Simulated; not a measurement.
# S4Cs2Pd3, PBE: a self-consistent calculation at fixed positions

Program: an electronic-structure code (development build), plane waves with its own PAW datasets. The cell is strained, with displaced atoms. It was generated, and needn't be a real material.

## Input

Lengths are in Å, energies in eV and positions fractional. Keys for the starting density, mixing and convergence are left out.

```yaml
crystal:
  lattice:
    - [2.999775, -0.037317, 5.337685]
    - [3.043903, -6.783529, 0.023918]
    - [3.028773, 0.010794, -5.353407]
  atoms:
    - { symbol: S, position: [0.605559, 0.232418, 0.216273] }
    - { symbol: S, position: [0.289376, 0.193842, 0.588545] }
    - { symbol: S, position: [0.421623, 0.83366, 0.724148] }
    - { symbol: S, position: [0.767281, 0.802826, 0.431427] }
    - { symbol: Cs, position: [0.137729, 0.683511, 0.156268] }
    - { symbol: Cs, position: [0.841009, 0.35378, 0.827054] }
    - { symbol: Pd, position: [0.524385, 0.974477, 0.535095] }
    - { symbol: Pd, position: [0.002964, 0.99818, 0.528943] }
    - { symbol: Pd, position: [0.487986, 0.977353, 0.998827] }
kpoints:
  mp_grid: { grid: [4, 3, 4], shift: [0.0, 0.0, 0.0] }
magnetization:
  spin_polarized: false
scf:
  occupations: { method: fermi_dirac }
  lower_state_search: "off"
hamiltonian:
  pseudopotentials: { kind: paw }
  xc: pbe
basis:
  ecutwfc: 420
```

## Result

- Free energy: -35869.5822 eV per cell, -3985.5091 eV per atom (its zero depends on the PAW datasets)
- Energy extrapolated to zero smearing: -35869.5810 eV per cell
- Valence electrons: 96
- k-points at the start of the run: 26
- Spin: not polarised

Electrons near each atom are the smooth valence density's integral over a sphere (radii in Å: S 1.32, Cs 1.40, Pd 1.40). The spheres may overlap, only waves up to 11 Å⁻¹ are summed, and the values aren't ionic charges.

| Atom | Electrons |
|---|---|
| S 1 | 5.46 |
| S 2 | 5.77 |
| S 3 | 6.95 |
| S 4 | 5.88 |
| Cs 5 | 6.71 |
| Cs 6 | 6.70 |
| Pd 7 | 18.39 |
| Pd 8 | 18.00 |
| Pd 9 | 18.00 |

Long-wave Fourier components of the smooth valence density, as the integral over the cell of the density times exp(-iG·r), in electrons:

| h k l | d, Å | Re | Im |
|---|---|---|---|
| 0 1 0 | 6.770 | 48.2 | 5.28 |
| 1 0 -1 | 5.345 | -12.2 | -0.57 |
| 0 1 1 | 4.911 | -16.6 | 5.41 |
| 1 1 0 | 4.906 | -16.5 | -2.90 |
| 0 0 1 | 4.900 | -16.1 | 6.93 |
| 1 0 0 | 4.866 | -16.1 | 2.14 |
| 1 1 -1 | 4.214 | -20.9 | 1.27 |
| 1 -1 -1 | 4.176 | -21.0 | -2.29 |
| 1 2 0 | 3.440 | -17.1 | -7.94 |
| 0 2 1 | 3.431 | -17.9 | 6.50 |
| 0 1 -1 | 3.421 | -18.0 | -6.93 |
| 1 -1 0 | 3.399 | -18.4 | 1.23 |
| 0 2 0 | 3.385 | 23.6 | 10.7 |
| 1 1 1 | 3.014 | 4.60 | -4.61 |

This state isn't known to be the ground state.
